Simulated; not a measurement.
# Au2LaZn2, a composed functional: a self-consistent calculation at fixed positions

Program: an electronic-structure code (development build), plane waves with its own PAW datasets. The cell is a known structure type with other elements put in, at an estimated volume. It was generated, and needn't be a real material.

## Input

Lengths are in Å, energies in eV and positions fractional. Keys for the starting density, mixing and convergence are left out.

```yaml
crystal:
  lattice:
    - [0.0, 4.469548, 0.0]
    - [4.469548, 0.0, 0.0]
    - [2.234774, 2.234774, -5.73533]
  atoms:
    - { symbol: Au, position: [0.75, 0.25, 0.5] }
    - { symbol: Au, position: [0.25, 0.75, 0.5] }
    - { symbol: La, position: [0.0, 0.0, 0.0] }
    - { symbol: Zn, position: [0.378, 0.378, 0.244] }
    - { symbol: Zn, position: [0.622, 0.622, 0.756] }
kpoints:
  mp_grid: { grid: [3, 3, 2], shift: [0, 0, 0] }
magnetization:
  spin_polarized: false
scf:
  occupations: { method: fermi_dirac }
hamiltonian:
  pseudopotentials: { kind: paw }
  xc:
    exchange: pbe
    correlation: pbe
    exx: { coeff: 0.257, omega: 0.321 }
basis:
  ecutwfc: 420
```

## Result

The hybrid ran on the mesh above. Its free energy and density were then corrected to a 4×4×3 mesh, by adding the change that a PBE run showed between the two meshes.

- Free energy: -39199.5932 eV per cell, -7839.9186 eV per atom (its zero depends on the PAW datasets)
- Valence electrons: 73
- k-points at the start of the run: 8
- Spin: not polarised

Electrons near each atom are the smooth valence density's integral over a sphere (radii in Å: Au 1.40, La 1.40, Zn 1.40). The spheres may overlap, only waves up to 11 Å⁻¹ are summed, and the values aren't ionic charges.

| Atom | Electrons |
|---|---|
| Au 1 | 17.86 |
| Au 2 | 17.86 |
| La 3 | 7.97 |
| Zn 4 | 11.25 |
| Zn 5 | 11.25 |

Long-wave Fourier components of the smooth valence density, as its integral over the cell times exp(-iG·r), in electrons:

| h k l | d, Å | Re | Im |
|---|---|---|---|
| 0 0 1 | 5.735 | -24.3 | 0.00 |
| 0 1 0 | 4.165 | -8.07 | 0.00 |
| 0 1 1 | 4.165 | -8.07 | 0.00 |
| 1 0 0 | 4.165 | -8.07 | 0.00 |
| 1 0 1 | 4.165 | -8.07 | 0.00 |
| 1 1 1 | 3.160 | -3.01 | 0.00 |
| 1 -1 0 | 3.160 | -3.01 | 0.00 |
| 0 1 2 | 2.905 | 14.7 | 0.00 |
| 0 1 -1 | 2.905 | 14.7 | 0.00 |
| 1 0 2 | 2.905 | 14.7 | 0.00 |
| 1 0 -1 | 2.905 | 14.7 | 0.00 |
| 0 0 2 | 2.868 | 9.61 | 0.00 |
| 1 1 0 | 2.768 | 25.7 | 0.00 |
| 1 1 2 | 2.768 | 25.7 | 0.00 |

This state isn't known to be the ground state.
